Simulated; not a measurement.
# O6CoReSr2, PBEsol: a self-consistent calculation at fixed positions

Program: an electronic-structure code (development build), plane waves with its own PAW datasets. The cell is strained, with displaced atoms. It was generated, and needn't be a real material.

## Input

Lengths are in Å, energies in eV and positions fractional. Keys for the starting density, mixing and convergence are left out.

```yaml
crystal:
  lattice:
    - [0.00873, 5.62012, 0.02393]
    - [5.563256, 0.00873, 0.005274]
    - [2.782224, 2.797323, -4.000628]
  atoms:
    - { symbol: O, position: [0.283966, 0.310047, 0.974505] }
    - { symbol: O, position: [0.322109, 0.745884, 0.994308] }
    - { symbol: O, position: [0.773193, 0.710243, 0.971171] }
    - { symbol: O, position: [0.75828, 0.261242, 0.951767] }
    - { symbol: Co, position: [0.020708, 0.988169, 0.021336] }
    - { symbol: Re, position: [0.499974, 0.486246, 0.039542] }
    - { symbol: Sr, position: [0.746939, 0.23644, 0.493144] }
    - { symbol: Sr, position: [0.269874, 0.799459, 0.434117] }
    - { symbol: O, position: [0.24942, 0.251661, 0.481695] }
    - { symbol: O, position: [0.72984, 0.711795, 0.523637] }
kpoints:
  mp_grid: { grid: [4, 4, 5], shift: [0.0, 0.0, 0.0] }
magnetization:
  spin_polarized: false
scf:
  occupations: { method: fermi_dirac, width: 0.0258 }
  lower_state_search: "off"
hamiltonian:
  pseudopotentials: { kind: paw }
  xc: pbesol
basis:
  ecutwfc: 420
```

## Result

- Free energy: -26182.6269 eV per cell, -2618.2627 eV per atom (its zero depends on the PAW datasets)
- Energy extrapolated to zero smearing: -26182.6152 eV per cell
- Valence electrons: 88
- k-points at the start of the run: 42
- Spin: not polarised

Electrons near each atom are the smooth valence density's integral over a sphere (radii in Å: O 0.95, Co 1.39, Re 1.40, Sr 1.40). The spheres may overlap, only waves up to 11 Å⁻¹ are summed, and the values aren't ionic charges.

| Atom | Electrons |
|---|---|
| O 1 | 5.75 |
| O 2 | 5.86 |
| O 3 | 5.83 |
| O 4 | 5.67 |
| Co 5 | 16.48 |
| Re 6 | 15.82 |
| Sr 7 | 8.02 |
| Sr 8 | 8.06 |
| O 9 | 5.78 |
| O 10 | 5.65 |

Long-wave Fourier components of the smooth valence density, as its integral over the cell times exp(-iG·r), in electrons:

| h k l | d, Å | Re | Im |
|---|---|---|---|
| 1 0 0 | 4.623 | -0.58 | -1.19 |
| 1 0 1 | 4.586 | -2.79 | -1.23 |
| 0 1 0 | 4.577 | 1.15 | -0.08 |
| 0 1 1 | 4.569 | 1.08 | 0.41 |
| 0 0 1 | 4.015 | 22.0 | -3.52 |
| 1 1 1 | 3.960 | 22.0 | -3.70 |
| 1 -1 0 | 3.948 | 22.1 | -3.84 |
| 1 1 0 | 2.830 | 19.8 | -3.28 |
| 1 -1 -1 | 2.821 | 19.4 | 0.25 |
| 2 0 1 | 2.810 | 20.0 | -0.43 |
| 1 1 2 | 2.809 | 17.8 | -6.00 |
| 1 -1 1 | 2.808 | 18.1 | -2.71 |
| 0 2 1 | 2.782 | 20.6 | 0.06 |
| 1 0 -1 | 2.425 | 7.60 | -1.69 |

This state isn't known to be the ground state.
